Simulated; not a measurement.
# Ni4As4Se4, PBE +U: a self-consistent calculation at fixed positions

Program: an electronic-structure code (development build), plane waves with its own PAW datasets. The cell is a slab in vacuum. It was generated, and needn't be a real material.

## Input

Lengths are in Å, energies in eV and positions fractional. Keys for the starting density, mixing and convergence are left out.

```yaml
crystal:
  lattice:
    - [5.853066, 0.0, 0.0]
    - [0.018771, -5.628152, 0.0]
    - [0.0, 0.0, 13.375631]
  atoms:
    - { symbol: Ni, position: [0.013291, 0.081478, 0.121751], spin: 2.0 }
    - { symbol: Ni, position: [0.561118, 0.963668, 0.323045], spin: 2.0 }
    - { symbol: Ni, position: [0.021775, 0.546608, 0.317179], spin: 2.0 }
    - { symbol: Ni, position: [0.524744, 0.48654, 0.118962], spin: 2.0 }
    - { symbol: As, position: [0.720048, 0.626371, 0.375222], spin: 0.0 }
    - { symbol: As, position: [0.194469, 0.371743, 0.077963], spin: 0.0 }
    - { symbol: As, position: [0.361418, 0.875166, 0.150181], spin: 0.0 }
    - { symbol: As, position: [0.925856, 0.109236, 0.280651], spin: 0.0 }
    - { symbol: Se, position: [0.399785, 0.408233, 0.258969], spin: 0.0 }
    - { symbol: Se, position: [0.897638, 0.584958, 0.184952], spin: 0.0 }
    - { symbol: Se, position: [0.635782, 0.165895, 0.061737], spin: 0.0 }
    - { symbol: Se, position: [0.187805, 0.897812, 0.387933], spin: 0.0 }
kpoints:
  mp_grid: { grid: [3, 3, 1], shift: [0.5, 0.0, 0.0] }
magnetization:
  spin_polarized: true
scf:
  occupations: { method: fermi_dirac }
hamiltonian:
  pseudopotentials: { kind: paw }
  xc: pbe
  hubbard: { projectors: atomic, sites: [{ species: Ni, l: d, u_eff: 3.8 }] }
basis:
  ecutwfc: 420
```

## Result

- Free energy: -64650.3741 eV per cell, -5387.5312 eV per atom (its zero depends on the PAW datasets)
- Energy extrapolated to zero smearing: -64650.2989 eV per cell
- Valence electrons: 196
- k-points at the start of the run: 5
- Spin: collinear, with every site's spin moment under 0.01 μB

Electrons near each atom are the smooth valence density's integral over a sphere (radii in Å: Ni 1.38, As 1.40, Se 1.40). The spheres may overlap, only waves up to 11 Å⁻¹ are summed, and the values aren't ionic charges.

| Atom | Electrons |
|---|---|
| Ni 1 | 18.30 |
| Ni 2 | 17.82 |
| Ni 3 | 18.91 |
| Ni 4 | 18.83 |
| As 5 | 14.43 |
| As 6 | 14.52 |
| As 7 | 13.94 |
| As 8 | 14.18 |
| Se 9 | 15.31 |
| Se 10 | 15.64 |
| Se 11 | 15.29 |
| Se 12 | 15.05 |

Long-wave Fourier components of the smooth valence density, as its integral over the cell times exp(-iG·r), in electrons:

| h k l | d, Å | Re | Im |
|---|---|---|---|
| 0 0 1 | 13.376 | 26.9 | -146 |
| 0 0 2 | 6.688 | -40.4 | -18.0 |
| 1 0 0 | 5.853 | 2.46 | -0.73 |
| 0 1 0 | 5.628 | -6.02 | -4.41 |
| 1 0 1 | 5.362 | -8.70 | -9.63 |
| 1 0 -1 | 5.362 | -9.30 | 1.16 |
| 0 1 1 | 5.188 | -4.01 | -25.0 |
| 0 1 -1 | 5.188 | -8.74 | -39.4 |
| 0 0 3 | 4.458 | 16.9 | -36.5 |
| 1 0 2 | 4.404 | -18.1 | 4.63 |
| 1 0 -2 | 4.404 | -0.50 | -10.9 |
| 0 1 2 | 4.306 | -21.0 | -0.90 |
| 0 1 -2 | 4.306 | 38.9 | -19.5 |
| 1 1 0 | 4.064 | 0.78 | -4.11 |

This state isn't known to be the ground state.
